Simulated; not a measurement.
# Bi2O9SrTa2, PBE: a self-consistent calculation at fixed positions

Program: an electronic-structure code (development build), plane waves with its own PAW datasets. The cell is strained, with displaced atoms. It was generated, and needn't be a real material.

## Input

Lengths are in Å, energies in eV and positions fractional. Keys for the starting density, mixing and convergence are left out.

```yaml
crystal:
  lattice:
    - [-1.95353889, 1.9691831, 12.6075311]
    - [1.99731669, -1.96531273, 12.61376435]
    - [1.9565163, 1.96829015, -12.60692658]
  atoms:
    - { symbol: Bi, position: [0.18743444, 0.2008557, 0.98596511] }
    - { symbol: Bi, position: [0.79944374, 0.79575287, 0.99814672] }
    - { symbol: O, position: [0.50214446, 0.50147881, 0.00385589] }
    - { symbol: O, position: [0.3507686, 0.34540034, 0.00370127] }
    - { symbol: O, position: [0.64710956, 0.65096503, 0.99343581] }
    - { symbol: Sr, position: [0.99064522, 0.99124771, 0.98223598] }
    - { symbol: O, position: [0.75352476, 0.25225725, 0.50472343] }
    - { symbol: O, position: [0.25416881, 0.74703326, 0.50000851] }
    - { symbol: O, position: [0.56915019, 0.07540129, 0.49370188] }
    - { symbol: O, position: [0.08341348, 0.57705673, 0.5080033] }
    - { symbol: O, position: [0.41771195, 0.92123978, 0.49288853] }
    - { symbol: O, position: [0.93193455, 0.4212805, 0.50389917] }
    - { symbol: Ta, position: [0.40717727, 0.40904035, 0.98942257] }
    - { symbol: Ta, position: [0.58299343, 0.5829211, 0.99564284] }
kpoints:
  mp_grid: { grid: [5, 5, 6], shift: [0.0, 0.5, 0.0] }
magnetization:
  spin_polarized: false
scf:
  occupations: { method: fermi_dirac }
  lower_state_search: "off"
hamiltonian:
  pseudopotentials: { kind: paw }
  xc: pbe
basis:
  ecutwfc: 420
```

## Result

- Free energy: -53317.7514 eV per cell, -3808.4108 eV per atom (its zero depends on the PAW datasets)
- Energy extrapolated to zero smearing: -53317.7440 eV per cell
- Valence electrons: 120
- k-points at the start of the run: 76
- Spin: not polarised

Electrons near each atom are the smooth valence density's integral over a sphere (radii in Å: Bi 1.40, O 0.95, Sr 1.40, Ta 1.40). The spheres may overlap, only waves up to 11 Å⁻¹ are summed, and the values aren't ionic charges.

| Atom | Electrons |
|---|---|
| Bi 1 | 12.52 |
| Bi 2 | 12.55 |
| O 3 | 5.71 |
| O 4 | 5.86 |
| O 5 | 5.86 |
| Sr 6 | 8.05 |
| O 7 | 5.65 |
| O 8 | 5.65 |
| O 9 | 5.79 |
| O 10 | 5.80 |
| O 11 | 5.79 |
| O 12 | 5.80 |
| Ta 13 | 12.46 |
| Ta 14 | 12.49 |

Long-wave Fourier components of the smooth valence density, as the integral over the cell of the density times exp(-iG·r), in electrons:

| h k l | d, Å | Re | Im |
|---|---|---|---|
| 1 1 -1 | 12.611 | 1.58 | 0.16 |
| 2 2 -2 | 6.305 | 5.42 | -0.50 |
| 3 3 -3 | 4.204 | -21.7 | -0.03 |
| 0 1 0 | 3.908 | -13.5 | 0.07 |
| 1 0 -1 | 3.904 | -13.1 | -0.09 |
| 1 0 0 | 3.890 | -12.6 | -0.60 |
| 0 1 -1 | 3.890 | -13.9 | 0.37 |
| 1 2 -1 | 3.583 | -3.23 | 0.44 |
| 2 1 -2 | 3.573 | -4.07 | -0.14 |
| 2 1 -1 | 3.566 | -3.84 | -0.19 |
| 1 2 -2 | 3.565 | -3.06 | 0.31 |
| 4 4 -4 | 3.153 | -11.9 | -0.54 |
| 2 3 -2 | 3.117 | 27.4 | 0.81 |
| 3 2 -3 | 3.107 | 27.4 | -0.65 |

This state isn't known to be the ground state.
